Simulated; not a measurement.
# Co4Y2B4, HSE06: a self-consistent calculation at fixed positions

Program: an electronic-structure code (development build), plane waves with its own PAW datasets. The cell is a known structure type with other elements put in, at an estimated volume. It was generated, and needn't be a real material.

## Input

Lengths are in Å, energies in eV and positions fractional. Keys for the starting density, mixing and convergence are left out.

```yaml
crystal:
  lattice:
    - [3.600175, 0.0, 0.0]
    - [0.0, 3.600175, 0.0]
    - [0.0, 0.0, 8.593738]
  atoms:
    - { symbol: Co, position: [0.75, 0.25, 0.0] }
    - { symbol: Co, position: [0.25, 0.75, 0.0] }
    - { symbol: Co, position: [0.25, 0.25, 0.626] }
    - { symbol: Co, position: [0.75, 0.75, 0.374] }
    - { symbol: "Y", position: [0.25, 0.25, 0.252] }
    - { symbol: "Y", position: [0.75, 0.75, 0.748] }
    - { symbol: B, position: [0.75, 0.25, 0.5] }
    - { symbol: B, position: [0.25, 0.75, 0.5] }
    - { symbol: B, position: [0.25, 0.25, 0.867] }
    - { symbol: B, position: [0.75, 0.75, 0.133] }
kpoints:
  mp_grid: { grid: [3, 3, 1], shift: [0, 0, 0] }
magnetization:
  spin_polarized: false
scf:
  occupations: { method: fermi_dirac, width: 0.0127 }
hamiltonian:
  pseudopotentials: { kind: paw }
  xc: hse06
basis:
  ecutwfc: 420
```

## Result

The hybrid ran on the mesh above. Its free energy and density were then corrected to a 5×5×2 mesh, by adding the change that a PBE run showed between the two meshes.

- Free energy: -28823.0001 eV per cell, -2882.3000 eV per atom (its zero depends on the PAW datasets)
- Valence electrons: 102
- k-points at the start of the run: 3
- Spin: not polarised

Electrons near each atom are the smooth valence density's integral over a sphere (radii in Å: Co 1.39, Y 1.40, B 1.15). The spheres may overlap, only waves up to 11 Å⁻¹ are summed, and the values aren't ionic charges.

| Atom | Electrons |
|---|---|
| Co 1 | 17.32 |
| Co 2 | 17.32 |
| Co 3 | 17.45 |
| Co 4 | 17.45 |
| Y 5 | 9.06 |
| Y 6 | 9.06 |
| B 7 | 2.77 |
| B 8 | 2.77 |
| B 9 | 2.91 |
| B 10 | 2.91 |

Long-wave Fourier components of the smooth valence density, as its integral over the cell times exp(-iG·r), in electrons:

| h k l | d, Å | Re | Im |
|---|---|---|---|
| 0 0 1 | 8.594 | 7.72 | 0.00 |
| 0 0 2 | 4.297 | 17.7 | 0.00 |
| 0 1 1 | 3.321 | 9.56 | 0.00 |
| 0 1 -1 | 3.321 | -9.56 | 0.00 |
| 1 0 1 | 3.321 | 9.56 | 0.00 |
| 1 0 -1 | 3.321 | -9.56 | 0.00 |
| 0 0 3 | 2.865 | 38.4 | 0.00 |
| 0 1 2 | 2.760 | -21.6 | 0.00 |
| 0 1 -2 | 2.760 | 21.6 | 0.00 |
| 1 0 2 | 2.760 | -21.6 | 0.00 |
| 1 0 -2 | 2.760 | 21.6 | 0.00 |
| 1 1 0 | 2.546 | -8.64 | 0.00 |
| 1 -1 0 | 2.546 | 8.64 | 0.00 |
| 1 1 1 | 2.441 | 35.2 | 0.00 |

This state isn't known to be the ground state.
